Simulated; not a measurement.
# Rb2Li2Sb2O8, a composed functional: a self-consistent calculation at fixed positions

Program: an electronic-structure code (development build), plane waves with its own PAW datasets. The cell is a known structure type with other elements put in, then strained and with its atoms displaced. It was generated, and needn't be a real material.

## Input

Lengths are in Å, energies in eV and positions fractional. Keys for the starting density, mixing and convergence are left out.

```yaml
crystal:
  lattice:
    - [5.678623, 0.074825, -0.068668]
    - [-2.774511, 4.995543, 0.040726]
    - [-0.115999, 0.01247, 9.744273]
  atoms:
    - { symbol: Rb, position: [0.00107, 0.988459, 0.011059] }
    - { symbol: Rb, position: [0.962943, 0.960632, 0.490228] }
    - { symbol: Li, position: [0.349572, 0.681448, 0.193999] }
    - { symbol: Li, position: [0.676109, 0.344196, 0.670602] }
    - { symbol: Sb, position: [0.307215, 0.639732, 0.799692] }
    - { symbol: Sb, position: [0.708644, 0.361043, 0.280888] }
    - { symbol: O, position: [0.372419, 0.670021, 0.986166] }
    - { symbol: O, position: [0.704032, 0.382326, 0.476452] }
    - { symbol: O, position: [0.394455, 0.383093, 0.24162] }
    - { symbol: O, position: [0.604421, 0.998292, 0.238892] }
    - { symbol: O, position: [0.976105, 0.663629, 0.242183] }
    - { symbol: O, position: [0.387777, 0.432295, 0.738514] }
    - { symbol: O, position: [0.026168, 0.647195, 0.72089] }
    - { symbol: O, position: [0.610457, 0.977079, 0.742018] }
kpoints:
  mp_grid: { grid: [4, 4, 2], shift: [0.0, 0.5, 0.0] }
magnetization:
  spin_polarized: false
scf:
  occupations: { method: gaussian, width: 0.0285 }
  lower_state_search: "off"
hamiltonian:
  pseudopotentials: { kind: paw }
  xc: { exchange: { pbe: 0.59, slater: 0.41 }, correlation: pbe }
total_charge: -1
basis:
  ecutwfc: 420
```

## Result

- Free energy: -24090.1911 eV per cell, -1720.7279 eV per atom (its zero depends on the PAW datasets)
- Energy extrapolated to zero smearing: -24090.1849 eV per cell
- Valence electrons: 103
- k-points at the start of the run: 16
- Spin: not polarised

Electrons near each atom are the smooth valence density's integral over a sphere (radii in Å: Rb 1.40, Li 1.40, Sb 1.40, O 0.95). The spheres may overlap, only waves up to 11 Å⁻¹ are summed, and the values aren't ionic charges.

| Atom | Electrons |
|---|---|
| Rb 1 | 7.45 |
| Rb 2 | 7.45 |
| Li 3 | 3.89 |
| Li 4 | 3.41 |
| Sb 5 | 15.38 |
| Sb 6 | 14.51 |
| O 7 | 5.66 |
| O 8 | 5.62 |
| O 9 | 5.65 |
| O 10 | 5.64 |
| O 11 | 5.79 |
| O 12 | 5.99 |
| O 13 | 5.74 |
| O 14 | 5.56 |

Long-wave Fourier components of the smooth valence density, as its integral over the cell times exp(-iG·r), in electrons:

| h k l | d, Å | Re | Im |
|---|---|---|---|
| 0 0 1 | 9.742 | 0.42 | -2.07 |
| 0 1 0 | 5.032 | -15.6 | 7.55 |
| 1 0 0 | 5.000 | -8.64 | 3.15 |
| 1 -1 0 | 4.889 | -9.22 | 0.00 |
| 0 0 2 | 4.871 | -32.6 | 4.88 |
| 1 0 -1 | 4.484 | -23.4 | -15.8 |
| 0 1 1 | 4.476 | -13.8 | 10.8 |
| 0 1 -1 | 4.465 | 17.2 | 14.5 |
| 1 0 1 | 4.413 | 16.3 | -18.2 |
| 1 -1 -1 | 4.409 | 20.4 | 17.1 |
| 1 -1 1 | 4.332 | -18.5 | 15.3 |
| 1 0 -2 | 3.524 | 16.4 | 4.14 |
| 0 1 2 | 3.505 | 19.2 | -5.26 |
| 0 1 -2 | 3.494 | 19.9 | 4.54 |

This state isn't known to be the ground state.
